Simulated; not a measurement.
# YbSb, r2SCAN +U with spin-orbit coupling: a self-consistent calculation at fixed positions

Program: an electronic-structure code (development build), plane waves with its own PAW datasets. The cell is strained, with displaced atoms. It was generated, and needn't be a real material.

## Input

Lengths are in Å, energies in eV and positions fractional. Keys for the starting density, mixing and convergence are left out.

```yaml
crystal:
  lattice:
    - [-0.00149, 2.962165, 2.947364]
    - [2.953983, 0.000365, 2.945509]
    - [2.959184, 2.96551, -0.004835]
  atoms:
    - { symbol: Yb, position: [0.527448, 0.430552, 0.536912], spin: 1, spin_axis: [0.70635, 0.70786, -0.00115] }
    - { symbol: Sb, position: [0.011639, 0.0318, 0.921958] }
kpoints:
  mp_grid: { grid: [5, 5, 5], shift: [0.0, 0.5, 0.5] }
magnetization:
  noncollinear: true
  spin_orbit: true
scf:
  occupations: { method: fermi_dirac }
hamiltonian:
  pseudopotentials: { kind: paw_fr }
  xc: r2scan
  hubbard:
    projectors: all-electron-ortho-atomic
    sites: [{ species: Yb, l: f, u_eff: 6.23 }]
basis:
  ecutwfc: 500
```

## Result

- Free energy: -20270.7352 eV per cell, -10135.3676 eV per atom (its zero depends on the PAW datasets)
- Energy extrapolated to zero smearing: -20270.7263 eV per cell
- Valence electrons: 39
- k-points at the start of the run: 125
- Spin: spinor wavefunctions
- Total spin moment of the cell: about (0.6, 0.6, 0.0) μB

Electrons near each atom are the smooth valence density's integral over a sphere (radii in Å: Yb 1.40, Sb 1.40). The spheres may overlap, only waves up to 11 Å⁻¹ are summed, and the values aren't ionic charges. The spin moments are the program's own, under a smooth weight round each atom that overlaps its neighbours', so an atom can show some of a neighbour's spin and they needn't add up to the total.

| Atom | Electrons | Spin moment (x, y, z), μB |
|---|---|---|
| Yb 1 | 22.03 | 0.60, 0.60, 0.00 |
| Sb 2 | 13.54 | 0.00, 0.00, 0.00 |

Eigenvalues of the Hubbard occupation matrices (spin and orbital together):

- Yb 1 4f: 0.06 1.00 1.00 1.00 1.00 1.00 1.00 1.00 1.00 1.00 1.00 1.00 1.00 1.00

Long-wave Fourier components of the smooth valence density, as the integral over the cell of the density times exp(-iG·r), in electrons:

| h k l | d, Å | Re | Im |
|---|---|---|---|
| 0 0 1 | 3.419 | -8.22 | 8.74 |
| 1 0 0 | 3.414 | -7.27 | 2.27 |
| 1 1 1 | 3.412 | -7.73 | 1.59 |
| 0 1 0 | 3.411 | -6.07 | -9.38 |
| 1 0 1 | 2.964 | 22.8 | -2.72 |
| 0 1 1 | 2.957 | 24.2 | 5.80 |
| 1 1 0 | 2.949 | 24.0 | 1.80 |
| 1 1 2 | 2.095 | 16.7 | 1.54 |
| 1 -1 0 | 2.092 | 16.1 | -6.24 |
| 0 1 -1 | 2.091 | 14.4 | 3.71 |
| 1 0 -1 | 2.091 | 17.4 | -2.54 |
| 2 1 1 | 2.089 | 18.1 | -0.84 |
| 1 2 1 | 2.086 | 17.0 | 5.63 |
| 1 0 2 | 1.788 | -5.25 | 10.1 |

This state isn't known to be the ground state.
